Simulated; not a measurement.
# Br2Rb2F8, r2SCAN: a self-consistent calculation at fixed positions

Program: an electronic-structure code (development build), plane waves with its own PAW datasets. The cell is disordered. It was generated, and needn't be a real material.

## Input

Lengths are in Å, energies in eV and positions fractional. Keys for the starting density, mixing and convergence are left out.

```yaml
crystal:
  lattice:
    - [5.910581, -0.919555, -0.761096]
    - [-0.57127, 5.803696, 0.530586]
    - [0.05374, -0.283296, 7.268803]
  atoms:
    - { symbol: Br, position: [0.243414, 0.182144, 0.24845] }
    - { symbol: Br, position: [0.102096, 0.899419, 0.944097] }
    - { symbol: Rb, position: [0.441853, 0.826179, 0.608935] }
    - { symbol: Rb, position: [0.822871, 0.43243, 0.377342] }
    - { symbol: F, position: [0.460891, 0.66126, 0.173142] }
    - { symbol: F, position: [0.569358, 0.394389, 0.803584] }
    - { symbol: F, position: [0.682897, 0.779436, 0.997297] }
    - { symbol: F, position: [0.06681, 0.480665, 0.81352] }
    - { symbol: F, position: [0.966329, 0.046139, 0.654408] }
    - { symbol: F, position: [0.782368, 0.197156, 0.855676] }
    - { symbol: F, position: [0.83957, 0.529502, 0.963977] }
    - { symbol: F, position: [0.149825, 0.525636, 0.074406] }
kpoints:
  mp_grid: { grid: [3, 3, 3], shift: [0.0, 0.0, 0.5] }
magnetization:
  spin_polarized: false
scf:
  occupations: { method: fermi_dirac }
  lower_state_search: "off"
hamiltonian:
  pseudopotentials: { kind: paw }
  xc: r2scan
basis:
  ecutwfc: 500
```

## Result

- Free energy: -18600.5921 eV per cell, -1550.0493 eV per atom (its zero depends on the PAW datasets)
- Energy extrapolated to zero smearing: -18600.3898 eV per cell
- Valence electrons: 88
- k-points at the start of the run: 14
- Spin: not polarised

Electrons near each atom are the smooth valence density's integral over a sphere (radii in Å: Br 1.40, Rb 1.40, F 0.96). The spheres may overlap, only waves up to 11 Å⁻¹ are summed, and the values aren't ionic charges.

| Atom | Electrons |
|---|---|
| Br 1 | 5.87 |
| Br 2 | 5.58 |
| Rb 3 | 7.43 |
| Rb 4 | 7.43 |
| F 5 | 6.49 |
| F 6 | 6.48 |
| F 7 | 6.47 |
| F 8 | 6.52 |
| F 9 | 6.55 |
| F 10 | 6.45 |
| F 11 | 6.46 |
| F 12 | 6.49 |

Long-wave Fourier components of the smooth valence density, as its integral over the cell times exp(-iG·r), in electrons:

| h k l | d, Å | Re | Im |
|---|---|---|---|
| 0 0 1 | 7.226 | 22.0 | 11.8 |
| 1 0 0 | 5.794 | 7.07 | 7.67 |
| 0 1 0 | 5.656 | -14.9 | 2.67 |
| 1 0 -1 | 4.767 | 14.3 | -2.34 |
| 1 -1 0 | 4.687 | -5.58 | 6.26 |
| 0 1 1 | 4.504 | -7.79 | 11.9 |
| 0 1 -1 | 4.405 | -18.1 | 1.11 |
| 1 0 1 | 4.308 | -5.23 | 9.95 |
| 1 -1 -1 | 4.130 | -0.33 | 5.45 |
| 1 -1 1 | 3.760 | 0.27 | -4.35 |
| 1 1 0 | 3.614 | 3.29 | -13.1 |
| 0 0 2 | 3.613 | -1.11 | 3.37 |
| 1 1 -1 | 3.299 | -1.09 | -3.44 |
| 1 0 -2 | 3.219 | 19.8 | 0.07 |

This state isn't known to be the ground state.
